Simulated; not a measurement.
# Tl4Se3, r2SCAN: a self-consistent calculation at fixed positions

Program: an electronic-structure code (development build), plane waves with its own PAW datasets. The cell is a known structure type with other elements put in, then strained and with its atoms displaced. It was generated, and needn't be a real material.

## Input

Lengths are in Å, energies in eV and positions fractional. Keys for the starting density, mixing and convergence are left out.

```yaml
crystal:
  lattice:
    - [2.02234, 3.611651, 0.0031]
    - [-2.024406, 3.612845, -0.041585]
    - [0.141345, -2.478107, 12.986514]
  atoms:
    - { symbol: Tl, position: [0.150472, 0.193361, 0.429375] }
    - { symbol: Tl, position: [0.83344, 0.912253, 0.593854] }
    - { symbol: Tl, position: [0.378041, 0.308839, 0.869309] }
    - { symbol: Tl, position: [0.596095, 0.756549, 0.138168] }
    - { symbol: Se, position: [0.946358, 0.133201, 0.025604] }
    - { symbol: Se, position: [0.391253, 0.473396, 0.283508] }
    - { symbol: Se, position: [0.524254, 0.599586, 0.722016] }
kpoints:
  mp_grid: { grid: [5, 5, 2], shift: [0.5, 0.5, 0.0] }
magnetization:
  spin_polarized: false
scf:
  occupations: { method: fermi_dirac }
  lower_state_search: "off"
hamiltonian:
  pseudopotentials: { kind: paw }
  xc: r2scan
basis:
  ecutwfc: 500
```

## Result

- Free energy: -62270.4113 eV per cell, -8895.7730 eV per atom (its zero depends on the PAW datasets)
- Energy extrapolated to zero smearing: -62270.3729 eV per cell
- Valence electrons: 100
- k-points at the start of the run: 26
- Spin: not polarised

Electrons near each atom are the smooth valence density's integral over a sphere (radii in Å: Tl 1.40, Se 1.40). The spheres may overlap, only waves up to 11 Å⁻¹ are summed, and the values aren't ionic charges.

| Atom | Electrons |
|---|---|
| Tl 1 | 11.24 |
| Tl 2 | 11.27 |
| Tl 3 | 11.25 |
| Tl 4 | 11.29 |
| Se 5 | 15.11 |
| Se 6 | 14.95 |
| Se 7 | 15.03 |

Long-wave Fourier components of the smooth valence density, as its integral over the cell times exp(-iG·r), in electrons:

| h k l | d, Å | Re | Im |
|---|---|---|---|
| 0 0 1 | 12.971 | 4.35 | -1.21 |
| 0 0 2 | 6.485 | -4.62 | -5.18 |
| 0 0 3 | 4.324 | 10.4 | -5.62 |
| 1 1 -1 | 3.600 | 7.84 | -8.09 |
| 1 1 0 | 3.545 | 14.3 | -2.77 |
| 1 0 0 | 3.519 | -13.4 | -2.37 |
| 0 1 0 | 3.509 | -6.43 | -6.70 |
| 0 1 -1 | 3.489 | 6.36 | -7.13 |
| 1 0 -1 | 3.464 | 6.98 | 7.70 |
| 1 1 -2 | 3.398 | 2.22 | -1.69 |
| 1 0 1 | 3.333 | -7.73 | 0.96 |
| 0 1 1 | 3.293 | -1.99 | -5.28 |
| 1 1 1 | 3.263 | 5.01 | -3.58 |
| 0 1 -2 | 3.245 | 6.79 | -5.57 |

This state isn't known to be the ground state.
